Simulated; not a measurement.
# F6K2Mn2, r2SCAN: a self-consistent calculation at fixed positions

Program: an electronic-structure code (development build), plane waves with its own PAW datasets. The cell is strained, with displaced atoms. It was generated, and needn't be a real material.

## Input

Lengths are in Å, energies in eV and positions fractional. Keys for the starting density, mixing and convergence are left out.

```yaml
crystal:
  lattice:
    - [4.2017, -0.076766, -4.315834]
    - [-0.042571, 3.99887, 0.034196]
    - [4.37749, -0.008375, 4.491623]
  atoms:
    - { symbol: F, position: [0.221284, 0.00745, 0.221143] }
    - { symbol: F, position: [0.77107, 0.97848, 0.751032] }
    - { symbol: F, position: [0.99656, 0.522739, 0.97534] }
    - { symbol: F, position: [0.524641, 0.43186, 0.516934] }
    - { symbol: F, position: [0.230732, 0.015184, 0.774746] }
    - { symbol: F, position: [0.729989, 0.007352, 0.246016] }
    - { symbol: K, position: [0.00426, 0.461773, 0.519808] }
    - { symbol: K, position: [0.48816, 0.48199, 0.989118] }
    - { symbol: Mn, position: [0.97659, 0.002461, 0.915745], spin: -4.5 }
    - { symbol: Mn, position: [0.500233, 0.965115, 0.550968], spin: 4.5 }
kpoints:
  mp_grid: { grid: [3, 5, 3], shift: [0.5, 0.5, 0.5] }
magnetization:
  spin_polarized: true
scf:
  occupations: { method: fermi_dirac, width: 0.0159 }
hamiltonian:
  pseudopotentials: { kind: paw }
  xc: r2scan
basis:
  ecutwfc: 500
```

## Result

- Free energy: -15759.6588 eV per cell, -1575.9659 eV per atom (its zero depends on the PAW datasets)
- Energy extrapolated to zero smearing: -15759.6588 eV per cell
- Valence electrons: 90
- k-points at the start of the run: 23
- Spin: collinear
- Total spin moment of the cell: about 0.0 μB

Electrons near each atom are the smooth valence density's integral over a sphere (radii in Å: F 0.96, K 1.40, Mn 1.40). The spheres may overlap, only waves up to 11 Å⁻¹ are summed, and the values aren't ionic charges. The spin moments are the program's own, from other spheres that don't overlap.

| Atom | Electrons | Spin moment, μB |
|---|---|---|
| F 1 | 6.68 | 0.00 |
| F 2 | 6.99 | -0.05 |
| F 3 | 6.77 | -0.09 |
| F 4 | 6.77 | 0.07 |
| F 5 | 6.82 | -0.04 |
| F 6 | 6.68 | 0.01 |
| K 7 | 7.82 | 0.00 |
| K 8 | 7.81 | 0.00 |
| Mn 9 | 15.99 | -3.37 |
| Mn 10 | 14.18 | 3.90 |

Long-wave Fourier components of the smooth valence density, as its integral over the cell times exp(-iG·r), in electrons:

| h k l | d, Å | Re | Im |
|---|---|---|---|
| 0 0 1 | 6.270 | 1.46 | 13.8 |
| 1 0 0 | 6.020 | 2.11 | 2.40 |
| 1 0 -1 | 4.401 | 22.7 | -5.78 |
| 1 0 1 | 4.286 | 20.9 | 2.64 |
| 0 1 0 | 3.998 | 24.1 | -1.88 |
| 0 1 -1 | 3.376 | 1.93 | -4.77 |
| 1 -1 0 | 3.372 | 2.54 | 1.19 |
| 0 1 1 | 3.366 | -0.25 | 7.58 |
| 1 1 0 | 3.291 | 0.43 | 1.23 |
| 0 0 2 | 3.135 | 12.7 | 2.37 |
| 2 0 0 | 3.010 | 19.8 | -1.22 |
| 1 -1 -1 | 2.984 | 19.6 | -5.42 |
| 1 -1 1 | 2.955 | 17.3 | 2.01 |
| 1 1 -1 | 2.934 | 17.5 | 1.46 |

This state isn't known to be the ground state.
